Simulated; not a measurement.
# Ba2CaTeO6, PBE: a self-consistent calculation at fixed positions

Program: an electronic-structure code (development build), plane waves with its own PAW datasets. The cell is strained, with displaced atoms. It was generated, and needn't be a real material.

## Input

Lengths are in Å, energies in eV and positions fractional. Keys for the starting density, mixing and convergence are left out.

```yaml
crystal:
  lattice:
    - [-0.006731, 4.143936, 4.114305]
    - [4.092936, -0.000192, 4.107766]
    - [4.092872, 4.137332, -0.000127]
  atoms:
    - { symbol: Ba, position: [0.242025, 0.259917, 0.262391] }
    - { symbol: Ba, position: [0.737645, 0.753742, 0.75142] }
    - { symbol: Ca, position: [0.007166, 0.001076, 0.996562] }
    - { symbol: Te, position: [0.516413, 0.531093, 0.466663] }
    - { symbol: O, position: [0.749365, 0.233155, 0.284742] }
    - { symbol: O, position: [0.226745, 0.728376, 0.296507] }
    - { symbol: O, position: [0.257685, 0.718663, 0.736074] }
    - { symbol: O, position: [0.734889, 0.262571, 0.742221] }
    - { symbol: O, position: [0.27217, 0.270979, 0.70709] }
    - { symbol: O, position: [0.739137, 0.735307, 0.26976] }
kpoints:
  mp_grid: { grid: [4, 4, 4], shift: [0.5, 0.0, 0.0] }
magnetization:
  spin_polarized: false
scf:
  occupations: { method: gaussian, width: 0.0313 }
  lower_state_search: "off"
hamiltonian:
  pseudopotentials: { kind: paw }
  xc: pbe
basis:
  ecutwfc: 420
```

## Result

- Free energy: -24107.2902 eV per cell, -2410.7290 eV per atom (its zero depends on the PAW datasets)
- Energy extrapolated to zero smearing: -24107.2902 eV per cell
- Valence electrons: 82
- k-points at the start of the run: 32
- Spin: not polarised

Electrons near each atom are the smooth valence density's integral over a sphere (radii in Å: Ba 1.40, Ca 1.40, Te 1.40, O 0.95). The spheres may overlap, only waves up to 11 Å⁻¹ are summed, and the values aren't ionic charges.

| Atom | Electrons |
|---|---|
| Ba 1 | 7.41 |
| Ba 2 | 7.41 |
| Ca 3 | 9.05 |
| Te 4 | 15.41 |
| O 5 | 5.72 |
| O 6 | 5.75 |
| O 7 | 5.77 |
| O 8 | 5.69 |
| O 9 | 5.69 |
| O 10 | 5.88 |

Long-wave Fourier components of the smooth valence density, as its integral over the cell times exp(-iG·r), in electrons:

| h k l | d, Å | Re | Im |
|---|---|---|---|
| 1 0 0 | 4.760 | -5.83 | 0.89 |
| 0 1 0 | 4.750 | -7.48 | 2.04 |
| 0 0 1 | 4.750 | -10.4 | -1.99 |
| 1 1 1 | 4.750 | -6.19 | 0.62 |
| 1 0 1 | 4.141 | 18.0 | 0.30 |
| 1 1 0 | 4.111 | 17.6 | -0.45 |
| 0 1 1 | 4.096 | 18.3 | -0.12 |
| 2 1 1 | 2.920 | 11.9 | -2.66 |
| 0 1 -1 | 2.915 | 12.0 | -2.27 |
| 1 -1 0 | 2.914 | 12.2 | 1.88 |
| 1 1 2 | 2.910 | 12.4 | 2.22 |
| 1 0 -1 | 2.904 | 11.7 | 0.22 |
| 1 2 1 | 2.899 | 12.0 | -4.46 |
| 2 0 1 | 2.495 | -1.11 | -0.27 |

This state isn't known to be the ground state.
